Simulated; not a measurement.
# Rb2Cu2S8Gd4, PBE: a self-consistent calculation at fixed positions

Program: an electronic-structure code (development build), plane waves with its own PAW datasets. The cell is a known structure type with other elements put in, then strained and with its atoms displaced. It was generated, and needn't be a real material.

## Input

Lengths are in Å, energies in eV and positions fractional. Keys for the starting density, mixing and convergence are left out.

```yaml
crystal:
  lattice:
    - [4.048061, 0.013595, 0.01991]
    - [2.000765, -7.013472, 0.004167]
    - [-0.069016, -0.011725, -14.032731]
  atoms:
    - { symbol: Rb, position: [0.108669, 0.781273, 0.749781] }
    - { symbol: Rb, position: [0.900071, 0.217026, 0.248631] }
    - { symbol: Cu, position: [0.84979, 0.325952, 0.749927] }
    - { symbol: Cu, position: [0.16961, 0.677517, 0.250997] }
    - { symbol: S, position: [0.993553, 0.99928, 0.000128] }
    - { symbol: S, position: [0.98689, 0.003377, 0.500153] }
    - { symbol: Gd, position: [0.367713, 0.270553, 0.935084] }
    - { symbol: Gd, position: [0.626439, 0.732144, 0.438112] }
    - { symbol: Gd, position: [0.624632, 0.728625, 0.064151] }
    - { symbol: Gd, position: [0.370722, 0.261428, 0.563943] }
    - { symbol: S, position: [0.437569, 0.136712, 0.748238] }
    - { symbol: S, position: [0.558155, 0.860968, 0.249724] }
    - { symbol: S, position: [0.256327, 0.480857, 0.389525] }
    - { symbol: S, position: [0.73112, 0.528615, 0.891721] }
    - { symbol: S, position: [0.742023, 0.524716, 0.607612] }
    - { symbol: S, position: [0.275493, 0.482048, 0.107625] }
kpoints:
  mp_grid: { grid: [5, 3, 2], shift: [0.0, 0.0, 0.0] }
magnetization:
  spin_polarized: false
scf:
  occupations: { method: fermi_dirac }
  lower_state_search: "off"
hamiltonian:
  pseudopotentials: { kind: paw }
  xc: pbe
basis:
  ecutwfc: 420
```

## Result

- Free energy: -64327.5105 eV per cell, -4020.4694 eV per atom (its zero depends on the PAW datasets)
- Energy extrapolated to zero smearing: -64325.8236 eV per cell
- Valence electrons: 176
- k-points at the start of the run: 16
- Spin: not polarised

Electrons near each atom are the smooth valence density's integral over a sphere (radii in Å: Rb 1.40, Cu 1.40, S 1.32, Gd 1.40). The spheres may overlap, only waves up to 11 Å⁻¹ are summed, and the values aren't ionic charges.

| Atom | Electrons |
|---|---|
| Rb 1 | 7.48 |
| Rb 2 | 7.48 |
| Cu 3 | 18.48 |
| Cu 4 | 18.54 |
| S 5 | 5.28 |
| S 6 | 5.30 |
| Gd 7 | 15.77 |
| Gd 8 | 15.78 |
| Gd 9 | 15.80 |
| Gd 10 | 15.78 |
| S 11 | 5.38 |
| S 12 | 5.38 |
| S 13 | 5.37 |
| S 14 | 5.37 |
| S 15 | 5.36 |
| S 16 | 5.39 |

Long-wave Fourier components of the smooth valence density, as its integral over the cell times exp(-iG·r), in electrons:

| h k l | d, Å | Re | Im |
|---|---|---|---|
| 0 0 1 | 14.032 | -0.20 | 0.22 |
| 0 1 0 | 7.020 | -23.7 | 0.63 |
| 0 0 2 | 7.016 | -2.41 | -0.23 |
| 0 1 1 | 6.282 | 46.1 | 0.12 |
| 0 1 -1 | 6.274 | -48.2 | 0.16 |
| 0 1 2 | 4.967 | 7.64 | -0.44 |
| 0 1 -2 | 4.959 | 7.89 | 0.70 |
| 0 0 3 | 4.677 | -0.29 | 0.35 |
| 1 0 0 | 3.896 | -9.84 | -1.46 |
| 0 1 3 | 3.895 | 20.7 | 0.87 |
| 0 1 -3 | 3.890 | -21.7 | -0.77 |
| 1 1 0 | 3.883 | -7.23 | -1.99 |
| 1 0 -1 | 3.764 | 12.3 | -2.00 |
| 1 1 -1 | 3.751 | -9.85 | 2.65 |

This state isn't known to be the ground state.
